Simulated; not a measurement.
# Ru2Sb4, r2SCANh: a self-consistent calculation at fixed positions

Program: an electronic-structure code (development build), plane waves with its own PAW datasets. The cell is strained, with displaced atoms. It was generated, and needn't be a real material.

## Input

Lengths are in Å, energies in eV and positions fractional. Keys for the starting density, mixing and convergence are left out.

```yaml
crystal:
  lattice:
    - [6.041423, -0.033469, 0.12076]
    - [-0.037535, 6.515971, 0.051663]
    - [0.064505, 0.024607, 3.218057]
  atoms:
    - { symbol: Ru, position: [0.004564, 0.000714, 0.026699], spin: 2.0 }
    - { symbol: Ru, position: [0.493031, 0.509421, 0.520816], spin: 2.0 }
    - { symbol: Sb, position: [0.169047, 0.336297, 0.979452] }
    - { symbol: Sb, position: [0.84411, 0.643075, 0.968352] }
    - { symbol: Sb, position: [0.670285, 0.136398, 0.435115] }
    - { symbol: Sb, position: [0.322848, 0.834338, 0.539626] }
kpoints:
  mp_grid: { grid: [2, 2, 3], shift: [0, 0, 0] }
magnetization:
  spin_polarized: true
scf:
  occupations: { method: fermi_dirac }
hamiltonian:
  pseudopotentials: { kind: paw }
  xc: r2scanh
basis:
  ecutwfc: 500
```

## Result

The hybrid ran on the mesh above. Its free energy and density were then corrected to a 3×3×6 mesh, by adding the change that an r2SCAN run showed between the two meshes.

- Free energy: -37777.1912 eV per cell, -6296.1985 eV per atom (its zero depends on the PAW datasets)
- Valence electrons: 92
- k-points at the start of the run: 8
- Spin: collinear, with every site's spin moment under 0.01 μB

Electrons near each atom are the smooth valence density's integral over a sphere (radii in Å: Ru 1.40, Sb 1.40). The spheres may overlap, only waves up to 11 Å⁻¹ are summed, and the values aren't ionic charges.

| Atom | Electrons |
|---|---|
| Ru 1 | 15.46 |
| Ru 2 | 15.33 |
| Sb 3 | 13.31 |
| Sb 4 | 13.22 |
| Sb 5 | 13.20 |
| Sb 6 | 13.33 |

Long-wave Fourier components of the smooth valence density, as its integral over the cell times exp(-iG·r), in electrons:

| h k l | d, Å | Re | Im |
|---|---|---|---|
| 0 1 0 | 6.515 | 0.30 | 1.22 |
| 1 0 0 | 6.037 | 1.56 | -1.82 |
| 1 -1 0 | 4.455 | 11.8 | 1.63 |
| 1 1 0 | 4.403 | 12.7 | 0.00 |
| 0 2 0 | 3.257 | 8.21 | -3.32 |
| 0 0 1 | 3.216 | 0.75 | 1.27 |
| 2 0 0 | 3.019 | 1.12 | 0.55 |
| 0 1 1 | 2.902 | -5.37 | -8.17 |
| 1 0 1 | 2.887 | 39.5 | -0.39 |
| 1 -2 0 | 2.881 | -27.9 | 3.03 |
| 0 1 -1 | 2.866 | 4.28 | 3.06 |
| 1 2 0 | 2.853 | 26.7 | 4.64 |
| 1 0 -1 | 2.792 | 29.6 | 0.85 |
| 2 -1 0 | 2.751 | 21.6 | -4.46 |

This state isn't known to be the ground state.
